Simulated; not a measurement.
# Cs2Br2F7, r2SCAN: a self-consistent calculation at fixed positions

Program: an electronic-structure code (development build), plane waves with its own PAW datasets. The cell is a crystal's, with a point defect. It was generated, and needn't be a real material.

## Input

Lengths are in Å, energies in eV and positions fractional. Keys for the starting density, mixing and convergence are left out.

```yaml
crystal:
  lattice:
    - [0.103078, 6.448707, 0.02745]
    - [5.425133, 0.083621, -0.081403]
    - [2.854688, 3.241384, -6.033186]
  atoms:
    - { symbol: Cs, position: [0.213626, 0.21806, 0.566883] }
    - { symbol: Cs, position: [0.783576, 0.7805, 0.433816] }
    - { symbol: Br, position: [0.495708, 0.001424, 0.99956] }
    - { symbol: Br, position: [0.005328, 0.499654, 0.999196] }
    - { symbol: F, position: [0.343622, 0.834575, 0.316518] }
    - { symbol: F, position: [0.651723, 0.156016, 0.693305] }
    - { symbol: F, position: [0.310366, 0.611671, 0.780262] }
    - { symbol: F, position: [0.917029, 0.613183, 0.777643] }
    - { symbol: F, position: [0.695375, 0.388514, 0.22026] }
    - { symbol: F, position: [0.080051, 0.390066, 0.222598] }
    - { symbol: F, position: [0.225311, 0.005421, 0.998448] }
kpoints:
  mp_grid: { grid: [3, 4, 3], shift: [0.5, 0.0, 0.0] }
magnetization:
  spin_polarized: true
scf:
  occupations: { method: fermi_dirac }
hamiltonian:
  pseudopotentials: { kind: paw }
  xc: r2scan
total_charge: -1
basis:
  ecutwfc: 500
```

## Result

- Free energy: -22615.2428 eV per cell, -2055.9312 eV per atom (its zero depends on the PAW datasets)
- Energy extrapolated to zero smearing: -22615.1998 eV per cell
- Valence electrons: 82
- k-points at the start of the run: 19
- Spin: collinear, with every site's spin moment under 0.01 μB

Electrons near each atom are the smooth valence density's integral over a sphere (radii in Å: Cs 1.40, Br 1.40, F 0.96). The spheres may overlap, only waves up to 11 Å⁻¹ are summed, and the values aren't ionic charges.

| Atom | Electrons |
|---|---|
| Cs 1 | 6.72 |
| Cs 2 | 6.73 |
| Br 3 | 7.16 |
| Br 4 | 7.31 |
| F 5 | 6.74 |
| F 6 | 6.76 |
| F 7 | 6.77 |
| F 8 | 6.76 |
| F 9 | 6.76 |
| F 10 | 6.78 |
| F 11 | 6.87 |

Long-wave Fourier components of the smooth valence density, as its integral over the cell times exp(-iG·r), in electrons:

| h k l | d, Å | Re | Im |
|---|---|---|---|
| 0 0 1 | 6.004 | 5.49 | 0.27 |
| 1 0 0 | 5.701 | 2.92 | -6.63 |
| 1 0 1 | 5.658 | 3.00 | -6.77 |
| 0 1 1 | 4.998 | -3.04 | -0.12 |
| 0 1 0 | 4.886 | -3.81 | 0.08 |
| 1 1 1 | 4.215 | -18.3 | -6.05 |
| 1 -1 0 | 4.086 | -18.0 | -5.79 |
| 1 1 2 | 3.479 | -10.2 | -5.60 |
| 1 -1 -1 | 3.424 | -9.62 | -6.01 |
| 1 1 0 | 3.422 | -9.22 | -5.73 |
| 1 0 -1 | 3.414 | 3.46 | -5.14 |
| 1 0 2 | 3.387 | 4.32 | -6.57 |
| 1 -1 1 | 3.334 | -8.37 | -5.39 |
| 0 1 2 | 3.268 | 1.85 | 0.13 |

This state isn't known to be the ground state.
